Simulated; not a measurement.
# Re2, PBE with spin-orbit coupling: a self-consistent calculation at fixed positions

Program: an electronic-structure code (development build), plane waves with its own PAW datasets. The cell is strained, with displaced atoms. It was generated, and needn't be a real material.

## Input

Lengths are in Å, energies in eV and positions fractional. Keys for the starting density, mixing and convergence are left out.

```yaml
crystal:
  lattice:
    - [-3.998046, 1.970159, 1.926062]
    - [1.971242, 0.005613, 1.864886]
    - [1.993893, 1.976937, -0.017038]
  atoms:
    - { symbol: Re, position: [0.006563, 0.085199, 0.972727], spin: 2, spin_axis: [0.71011, 0.70407, -0.00607] }
    - { symbol: Re, position: [0.499937, 0.46598, 0.564196], spin: 2, spin_axis: [0.71011, 0.70407, -0.00607] }
kpoints:
  mp_grid: { grid: [4, 8, 7], shift: [0.5, 0.5, 0.5] }
magnetization:
  noncollinear: true
  spin_orbit: true
scf:
  occupations: { method: fermi_dirac }
hamiltonian:
  pseudopotentials: { kind: paw_fr }
  xc: pbe
basis:
  ecutwfc: 420
```

## Result

- Free energy: -21789.6843 eV per cell, -10894.8422 eV per atom (its zero depends on the PAW datasets)
- Energy extrapolated to zero smearing: -21789.6516 eV per cell
- Valence electrons: 30
- k-points at the start of the run: 112
- Spin: spinor wavefunctions, with every site's spin moment under 0.01 μB

Electrons near each atom are the smooth valence density's integral over a sphere (radii in Å: Re 1.40). The spheres may overlap, only waves up to 11 Å⁻¹ are summed, and the values aren't ionic charges.

| Atom | Electrons |
|---|---|
| Re 1 | 13.97 |
| Re 2 | 13.97 |

Long-wave Fourier components of the smooth valence density, as its integral over the cell times exp(-iG·r), in electrons:

| h k l | d, Å | Re | Im |
|---|---|---|---|
| 1 0 0 | 4.529 | -0.01 | -0.47 |
| 0 0 1 | 2.377 | 0.40 | 3.44 |
| 1 -1 -1 | 2.375 | -0.20 | 0.77 |
| 0 1 0 | 2.278 | -0.67 | -4.14 |
| 1 0 -1 | 2.265 | 10.7 | 1.02 |
| 2 0 0 | 2.264 | 11.2 | -0.46 |
| 0 1 1 | 2.238 | 10.6 | -3.00 |
| 1 -1 0 | 2.230 | 10.2 | 1.44 |
| 2 -1 -1 | 1.990 | 8.61 | 2.07 |
| 1 0 1 | 1.974 | 8.37 | -1.15 |
| 1 1 0 | 1.884 | 7.22 | -1.32 |
| 2 -1 0 | 1.804 | -0.28 | 2.29 |
| 2 0 -1 | 1.795 | 0.17 | -2.28 |
| 1 1 1 | 1.769 | -0.22 | -0.72 |

This state isn't known to be the ground state.
